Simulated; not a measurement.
# Sb2PrNi2, PBE: a self-consistent calculation at fixed positions

Program: an electronic-structure code (development build), plane waves with its own PAW datasets. The cell matches entry 1538982 of the Crystallography Open Database, at 0.982 times its volume per atom.

## Input

Lengths are in Å, energies in eV and positions fractional. Keys for the starting density, mixing and convergence are left out.

```yaml
crystal:
  lattice:
    - [-2.17059009, 2.17059009, 4.92272137]
    - [2.17059009, -2.17059009, 4.92272137]
    - [2.17059009, 2.17059009, -4.92272137]
  atoms:
    - { symbol: Sb, position: [0.375, 0.375, 0.0] }
    - { symbol: Sb, position: [0.625, 0.625, 0.0] }
    - { symbol: Pr, position: [0.0, 0.0, 0.0] }
    - { symbol: Ni, position: [0.75, 0.25, 0.5] }
    - { symbol: Ni, position: [0.25, 0.75, 0.5] }
kpoints:
  mp_grid: { grid: [5, 5, 6], shift: [0.0, 0.0, 0.0] }
magnetization:
  spin_polarized: true
scf:
  occupations: { method: gaussian, width: 0.0767 }
hamiltonian:
  pseudopotentials: { kind: paw }
  xc: pbe
basis:
  ecutwfc: 420
```

## Result

- Free energy: -31584.9331 eV per cell, -6316.9866 eV per atom (its zero depends on the PAW datasets)
- Energy extrapolated to zero smearing: -31584.9235 eV per cell
- Valence electrons: 79
- k-points at the start of the run: 76 (the crystal's symmetry wasn't imposed)
- Spin: collinear
- Total spin moment of the cell: about 2.1 μB

Electrons near each atom are the smooth valence density's integral over a sphere (radii in Å: Sb 1.40, Pr 1.40, Ni 1.38). The spheres may overlap, only waves up to 11 Å⁻¹ are summed, and the values aren't ionic charges. The spin moments are the program's own, from other spheres that don't overlap.

| Atom | Electrons | Spin moment, μB |
|---|---|---|
| Sb 1 | 13.59 | -0.01 |
| Sb 2 | 13.59 | -0.01 |
| Pr 3 | 10.52 | 2.11 |
| Ni 4 | 17.87 | -0.06 |
| Ni 5 | 17.87 | -0.06 |

Long-wave Fourier components of the smooth valence density, as the integral over the cell of the density times exp(-iG·r), in electrons:

| h k l | d, Å | Re | Im |
|---|---|---|---|
| 1 1 -1 | 4.923 | -23.0 | 0.00 |
| 0 1 0 | 3.972 | -7.50 | 0.00 |
| 0 1 -1 | 3.972 | -7.50 | 0.00 |
| 1 0 0 | 3.972 | -7.50 | 0.00 |
| 1 0 -1 | 3.972 | -7.50 | 0.00 |
| 0 0 1 | 3.070 | -3.78 | 0.00 |
| 1 -1 0 | 3.070 | -3.79 | 0.00 |
| 1 2 -2 | 2.618 | 15.6 | 0.00 |
| 1 2 -1 | 2.618 | 15.6 | 0.00 |
| 2 1 -2 | 2.618 | 15.6 | 0.00 |
| 2 1 -1 | 2.618 | 15.6 | 0.00 |
| 0 2 -1 | 2.605 | 29.8 | 0.00 |
| 1 1 0 | 2.605 | 29.8 | 0.00 |
| 1 1 -2 | 2.605 | 29.8 | 0.00 |

This state isn't known to be the ground state. An open f shell has many self-consistent states, and a run often ends in a higher one.
